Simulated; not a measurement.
# Zn2C2O6, PBEsol: a self-consistent calculation at fixed positions

Program: an electronic-structure code (development build), plane waves with its own PAW datasets. The cell is a slab in vacuum. It was generated, and needn't be a real material.

## Input

Lengths are in Å, energies in eV and positions fractional. Keys for the starting density, mixing and convergence are left out.

```yaml
crystal:
  lattice:
    - [4.555532, 0.0, 0.0]
    - [0.154522, 7.310895, 0.0]
    - [0.0, 0.0, 12.762742]
  atoms:
    - { symbol: Zn, position: [0.57281, 0.624463, 0.181485] }
    - { symbol: Zn, position: [0.557993, 0.150967, 0.178651] }
    - { symbol: C, position: [0.051687, 0.425581, 0.181453] }
    - { symbol: C, position: [0.054594, 0.893476, 0.190763] }
    - { symbol: O, position: [0.431899, 0.692174, 0.026143] }
    - { symbol: O, position: [0.314769, 0.398682, 0.192276] }
    - { symbol: O, position: [0.913832, 0.511428, 0.120215] }
    - { symbol: O, position: [0.184592, 0.025718, 0.110856] }
    - { symbol: O, position: [0.730643, 0.913255, 0.18437] }
    - { symbol: O, position: [0.703897, 0.193643, 0.022039] }
kpoints:
  mp_grid: { grid: [4, 3, 1], shift: [0.0, 0.0, 0.0] }
magnetization:
  spin_polarized: false
scf:
  occupations: { method: gaussian, width: 0.0163 }
  lower_state_search: "off"
hamiltonian:
  pseudopotentials: { kind: paw }
  xc: pbesol
basis:
  ecutwfc: 420
```

## Result

- Free energy: -10400.7665 eV per cell, -1040.0766 eV per atom (its zero depends on the PAW datasets)
- Energy extrapolated to zero smearing: -10400.7645 eV per cell
- Valence electrons: 68
- k-points at the start of the run: 7
- Spin: not polarised

Electrons near each atom are the smooth valence density's integral over a sphere (radii in Å: Zn 1.40, C 1.06, O 0.95). The spheres may overlap, only waves up to 11 Å⁻¹ are summed, and the values aren't ionic charges.

| Atom | Electrons |
|---|---|
| Zn 1 | 11.32 |
| Zn 2 | 11.36 |
| C 3 | 5.75 |
| C 4 | 3.74 |
| O 5 | 5.21 |
| O 6 | 6.00 |
| O 7 | 6.01 |
| O 8 | 5.48 |
| O 9 | 5.66 |
| O 10 | 5.20 |

Long-wave Fourier components of the smooth valence density, as its integral over the cell times exp(-iG·r), in electrons:

| h k l | d, Å | Re | Im |
|---|---|---|---|
| 0 0 1 | 12.763 | 38.2 | -48.4 |
| 0 1 0 | 7.311 | -1.37 | -1.42 |
| 0 0 2 | 6.381 | -14.1 | -43.7 |
| 0 1 1 | 6.344 | -1.17 | 0.60 |
| 0 1 -1 | 6.344 | 0.69 | -2.46 |
| 0 1 2 | 4.808 | 0.56 | 1.11 |
| 0 1 -2 | 4.808 | 2.67 | -0.74 |
| 1 0 0 | 4.554 | -15.0 | 7.04 |
| 1 0 1 | 4.290 | -3.22 | 14.3 |
| 1 0 -1 | 4.290 | -12.5 | -6.19 |
| 0 0 3 | 4.254 | -30.0 | -1.85 |
| 1 1 0 | 3.903 | 0.81 | 1.83 |
| 1 -1 0 | 3.830 | 0.15 | 2.76 |
| 1 1 1 | 3.732 | 7.39 | 2.10 |

This state isn't known to be the ground state.
